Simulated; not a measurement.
# CSeH4, r2SCAN: a self-consistent calculation at fixed positions

Program: an electronic-structure code (development build), plane waves with its own PAW datasets. The system is an isolated atom, molecule or cluster in a periodic box.

## Input

Lengths are in Å, energies in eV and positions fractional. Keys for the starting density, mixing and convergence are left out.

```yaml
crystal:
  lattice:
    - [10.446621, 0.0, 0.0]
    - [0.0, 11.378612, 0.0]
    - [0.0, 0.0, 10.814317]
  atoms:
    - { symbol: C, position: [0.470904655, 0.557217877, 0.473287558] }
    - { symbol: Se, position: [0.589939926, 0.508010566, 0.603882322] }
    - { symbol: H, position: [0.410060074, 0.623526821, 0.508865743] }
    - { symbol: H, position: [0.52292954, 0.588836508, 0.396117678] }
    - { symbol: H, position: [0.4143091, 0.48272102, 0.442016599] }
    - { symbol: H, position: [0.576911191, 0.376473179, 0.582064889] }
kpoints:
  mp_grid: { grid: [1, 1, 1], shift: [0.0, 0.0, 0.0] }
magnetization:
  spin_polarized: false
scf:
  occupations: { method: fermi_dirac }
  lower_state_search: "off"
hamiltonian:
  pseudopotentials: { kind: paw }
  xc: r2scan
basis:
  ecutwfc: 500
```

## Result

- Free energy: -5793.7736 eV per cell, -965.6289 eV per atom (its zero depends on the PAW datasets)
- Energy extrapolated to zero smearing: -5793.7736 eV per cell
- Valence electrons: 24
- k-points at the start of the run: 1
- Spin: not polarised

Electrons near each atom are the smooth valence density's integral over a sphere (radii in Å: C 1.06, Se 1.40, H 0.66). The spheres may overlap, only waves up to 11 Å⁻¹ are summed, and the values aren't ionic charges.

| Atom | Electrons |
|---|---|
| C 1 | 4.50 |
| Se 2 | 15.24 |
| H 3 | 0.92 |
| H 4 | 0.92 |
| H 5 | 0.88 |
| H 6 | 0.67 |

Long-wave Fourier components of the smooth valence density, as its integral over the cell times exp(-iG·r), in electrons:

| h k l | d, Å | Re | Im |
|---|---|---|---|
| 0 1 0 | 11.379 | -22.3 | 2.55 |
| 0 0 1 | 10.814 | -19.5 | 8.42 |
| 1 0 0 | 10.447 | -20.2 | 7.20 |
| 0 1 1 | 7.839 | 18.3 | -10.4 |
| 0 1 -1 | 7.839 | 17.8 | 5.88 |
| 1 1 0 | 7.695 | 19.1 | -9.30 |
| 1 -1 0 | 7.695 | 18.4 | -4.73 |
| 1 0 1 | 7.513 | 11.2 | -12.0 |
| 1 0 -1 | 7.513 | 21.6 | 1.41 |
| 1 1 1 | 6.270 | -10.9 | 13.7 |
| 1 1 -1 | 6.270 | -20.3 | 0.81 |
| 1 -1 1 | 6.270 | -9.49 | 9.77 |
| 1 -1 -1 | 6.270 | -20.1 | -3.45 |
| 0 2 0 | 5.689 | 18.1 | -4.32 |

This state isn't known to be the ground state.
